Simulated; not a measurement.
# K2V2, r2SCAN: a self-consistent calculation at fixed positions

Program: an electronic-structure code (development build), plane waves with its own PAW datasets. The cell is a known structure type with other elements put in, then strained and with its atoms displaced. It was generated, and needn't be a real material.

## Input

Lengths are in Å, energies in eV and positions fractional. Keys for the starting density, mixing and convergence are left out.

```yaml
crystal:
  lattice:
    - [4.851602, 0.011304, 0.047838]
    - [0.011304, 4.808135, -0.002962]
    - [0.04459, -0.002761, 4.476508]
  atoms:
    - { symbol: K, position: [0.449943, 0.489533, 0.028883] }
    - { symbol: K, position: [0.901077, 0.008524, 0.985646] }
    - { symbol: V, position: [0.014912, 0.488581, 0.474917] }
    - { symbol: V, position: [0.445104, 0.966462, 0.562833] }
kpoints:
  mp_grid: { grid: [4, 4, 4], shift: [0.0, 0.0, 0.0] }
magnetization:
  spin_polarized: false
scf:
  occupations: { method: tetrahedron }
  lower_state_search: "off"
hamiltonian:
  pseudopotentials: { kind: paw }
  xc: r2scan
basis:
  ecutwfc: 500
```

## Result

- Free energy: -8909.4139 eV per cell, -2227.3535 eV per atom (its zero depends on the PAW datasets)
- Valence electrons: 44
- k-points at the start of the run: 36
- Spin: not polarised

Electrons near each atom are the smooth valence density's integral over a sphere (radii in Å: K 1.40, V 1.40). The spheres may overlap, only waves up to 11 Å⁻¹ are summed, and the values aren't ionic charges.

| Atom | Electrons |
|---|---|
| K 1 | 7.99 |
| K 2 | 7.97 |
| V 3 | 11.65 |
| V 4 | 11.66 |

Long-wave Fourier components of the smooth valence density, as its integral over the cell times exp(-iG·r), in electrons:

| h k l | d, Å | Re | Im |
|---|---|---|---|
| 1 0 0 | 4.851 | -0.35 | -2.83 |
| 0 1 0 | 4.808 | -0.21 | 0.68 |
| 0 0 1 | 4.476 | -6.84 | 1.77 |
| 1 1 0 | 3.423 | -6.68 | 0.53 |
| 1 -1 0 | 3.407 | -7.98 | 5.05 |
| 1 0 1 | 3.322 | -1.25 | 1.93 |
| 0 1 -1 | 3.278 | 1.62 | -7.75 |
| 0 1 1 | 3.274 | -0.03 | 4.29 |
| 1 0 -1 | 3.257 | -2.09 | 8.21 |
| 1 1 1 | 2.736 | 23.2 | 5.95 |
| 1 -1 1 | 2.731 | 22.9 | 1.42 |
| 1 1 -1 | 2.702 | 19.7 | 9.32 |
| 1 -1 -1 | 2.692 | 21.6 | 5.78 |
| 2 0 0 | 2.425 | 16.8 | 9.30 |

This state isn't known to be the ground state.
